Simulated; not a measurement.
# Sn2Cd2S8Li4, r2SCAN: a self-consistent calculation at fixed positions

Program: an electronic-structure code (development build), plane waves with its own PAW datasets. The cell is strained, with displaced atoms. It was generated, and needn't be a real material.

## Input

Lengths are in Å, energies in eV and positions fractional. Keys for the starting density, mixing and convergence are left out.

```yaml
crystal:
  lattice:
    - [8.001728, -0.119231, 0.013808]
    - [-0.104437, 6.900717, -0.00847]
    - [0.011262, -0.007887, 6.654913]
  atoms:
    - { symbol: Sn, position: [0.502613, 0.160636, 0.794896] }
    - { symbol: Sn, position: [0.998997, 0.821729, 0.315866] }
    - { symbol: Cd, position: [0.511444, 0.829024, 0.300923] }
    - { symbol: Cd, position: [0.992932, 0.155167, 0.818848] }
    - { symbol: S, position: [0.499517, 0.204813, 0.191708] }
    - { symbol: S, position: [0.006218, 0.805011, 0.666393] }
    - { symbol: S, position: [0.514854, 0.868768, 0.694835] }
    - { symbol: S, position: [0.989908, 0.163977, 0.197092] }
    - { symbol: S, position: [0.270919, 0.334808, 0.682069] }
    - { symbol: S, position: [0.225739, 0.66109, 0.168684] }
    - { symbol: S, position: [0.743128, 0.334838, 0.680884] }
    - { symbol: S, position: [0.755895, 0.670362, 0.185667] }
    - { symbol: Li, position: [0.24209, 0.339656, 0.310783] }
    - { symbol: Li, position: [0.250677, 0.649578, 0.800871] }
    - { symbol: Li, position: [0.770643, 0.331238, 0.3188] }
    - { symbol: Li, position: [0.7386, 0.663222, 0.79764] }
kpoints:
  mp_grid: { grid: [3, 3, 3], shift: [0.0, 0.5, 0.0] }
magnetization:
  spin_polarized: false
scf:
  occupations: { method: fermi_dirac }
  lower_state_search: "off"
hamiltonian:
  pseudopotentials: { kind: paw }
  xc: r2scan
basis:
  ecutwfc: 500
```

## Result

- Free energy: -36695.5954 eV per cell, -2293.4747 eV per atom (its zero depends on the PAW datasets)
- Energy extrapolated to zero smearing: -36695.5954 eV per cell
- Valence electrons: 128
- k-points at the start of the run: 14
- Spin: not polarised

Electrons near each atom are the smooth valence density's integral over a sphere (radii in Å: Sn 1.40, Cd 1.40, S 1.32, Li 1.40). The spheres may overlap, only waves up to 11 Å⁻¹ are summed, and the values aren't ionic charges.

| Atom | Electrons |
|---|---|
| Sn 1 | 12.54 |
| Sn 2 | 12.40 |
| Cd 3 | 18.67 |
| Cd 4 | 18.66 |
| S 5 | 5.26 |
| S 6 | 5.41 |
| S 7 | 5.59 |
| S 8 | 5.38 |
| S 9 | 5.40 |
| S 10 | 5.38 |
| S 11 | 5.43 |
| S 12 | 5.45 |
| Li 13 | 2.85 |
| Li 14 | 2.82 |
| Li 15 | 2.93 |
| Li 16 | 2.78 |

Long-wave Fourier components of the smooth valence density, as the integral over the cell of the density times exp(-iG·r), in electrons:

| h k l | d, Å | Re | Im |
|---|---|---|---|
| 1 0 0 | 7.999 | 0.37 | 3.14 |
| 0 1 0 | 6.898 | 24.1 | 0.57 |
| 0 0 1 | 6.655 | -0.60 | -0.36 |
| 1 -1 0 | 5.303 | 0.19 | 9.26 |
| 1 1 0 | 5.148 | -0.74 | -5.27 |
| 1 0 1 | 5.124 | 5.12 | 7.79 |
| 1 0 -1 | 5.107 | 4.01 | -9.06 |
| 0 1 -1 | 4.795 | -35.7 | -16.2 |
| 0 1 1 | 4.784 | 36.9 | -11.0 |
| 1 -1 1 | 4.156 | 3.81 | 6.47 |
| 1 -1 -1 | 4.139 | 0.70 | 0.01 |
| 1 1 1 | 4.073 | 2.51 | 3.82 |
| 1 1 -1 | 4.071 | 5.28 | -8.80 |
| 2 0 0 | 3.999 | 42.2 | -1.71 |

This state isn't known to be the ground state.
